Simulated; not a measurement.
# Br2SHf4, r2SCAN0: a self-consistent calculation at fixed positions

Program: an electronic-structure code (development build), plane waves with its own PAW datasets. The cell is a known structure type with other elements put in, at an estimated volume. It was generated, and needn't be a real material.

## Input

Lengths are in Å, energies in eV and positions fractional. Keys for the starting density, mixing and convergence are left out.

```yaml
crystal:
  lattice:
    - [0.0, 4.743873, 0.0]
    - [4.743873, 0.0, 0.0]
    - [2.371936, 2.371936, -7.515779]
  atoms:
    - { symbol: Br, position: [0.35614, 0.35614, 0.28772] }
    - { symbol: Br, position: [0.64386, 0.64386, 0.71228] }
    - { symbol: S, position: [0.0, 0.0, 0.0] }
    - { symbol: Hf, position: [0.15489, 0.15489, 0.69022] }
    - { symbol: Hf, position: [0.84511, 0.84511, 0.30978] }
    - { symbol: Hf, position: [0.5, 0.0, 0.0] }
    - { symbol: Hf, position: [0.0, 0.5, 0.0] }
kpoints:
  mp_grid: { grid: [2, 2, 1], shift: [0, 0, 0] }
magnetization:
  spin_polarized: false
scf:
  occupations: { method: fermi_dirac }
hamiltonian:
  pseudopotentials: { kind: paw }
  xc: r2scan0
basis:
  ecutwfc: 500
```

## Result

The hybrid ran on the mesh above. Its free energy and density were then corrected to a 4×4×3 mesh, by adding the change that an r2SCAN run showed between the two meshes.

- Free energy: -69402.0234 eV per cell, -9914.5748 eV per atom (its zero depends on the PAW datasets)
- Valence electrons: 124
- k-points at the start of the run: 3
- Spin: not polarised

Electrons near each atom are the smooth valence density's integral over a sphere (radii in Å: Br 1.40, S 1.32, Hf 1.40). The spheres may overlap, only waves up to 11 Å⁻¹ are summed, and the values aren't ionic charges.

| Atom | Electrons |
|---|---|
| Br 1 | 6.04 |
| Br 2 | 6.04 |
| S 3 | 6.39 |
| Hf 4 | 23.83 |
| Hf 5 | 23.83 |
| Hf 6 | 24.09 |
| Hf 7 | 24.09 |

Long-wave Fourier components of the smooth valence density, as its integral over the cell times exp(-iG·r), in electrons:

| h k l | d, Å | Re | Im |
|---|---|---|---|
| 0 0 1 | 7.516 | 33.1 | 0.00 |
| 0 1 1 | 4.524 | 22.4 | 0.00 |
| 1 0 1 | 4.524 | 22.4 | 0.00 |
| 0 1 0 | 4.524 | 22.4 | 0.00 |
| 1 0 0 | 4.524 | 22.4 | 0.00 |
| 0 0 2 | 3.758 | 7.04 | 0.00 |
| 0 1 2 | 3.445 | -26.9 | 0.00 |
| 1 0 2 | 3.445 | -26.9 | 0.00 |
| 0 1 -1 | 3.445 | -26.9 | 0.00 |
| 1 0 -1 | 3.445 | -26.9 | 0.00 |
| 1 1 1 | 3.354 | 9.62 | 0.00 |
| 1 -1 0 | 3.354 | 9.62 | 0.00 |
| 1 1 2 | 3.063 | -46.5 | 0.00 |
| 1 -1 1 | 3.063 | -46.5 | 0.00 |

This state isn't known to be the ground state.
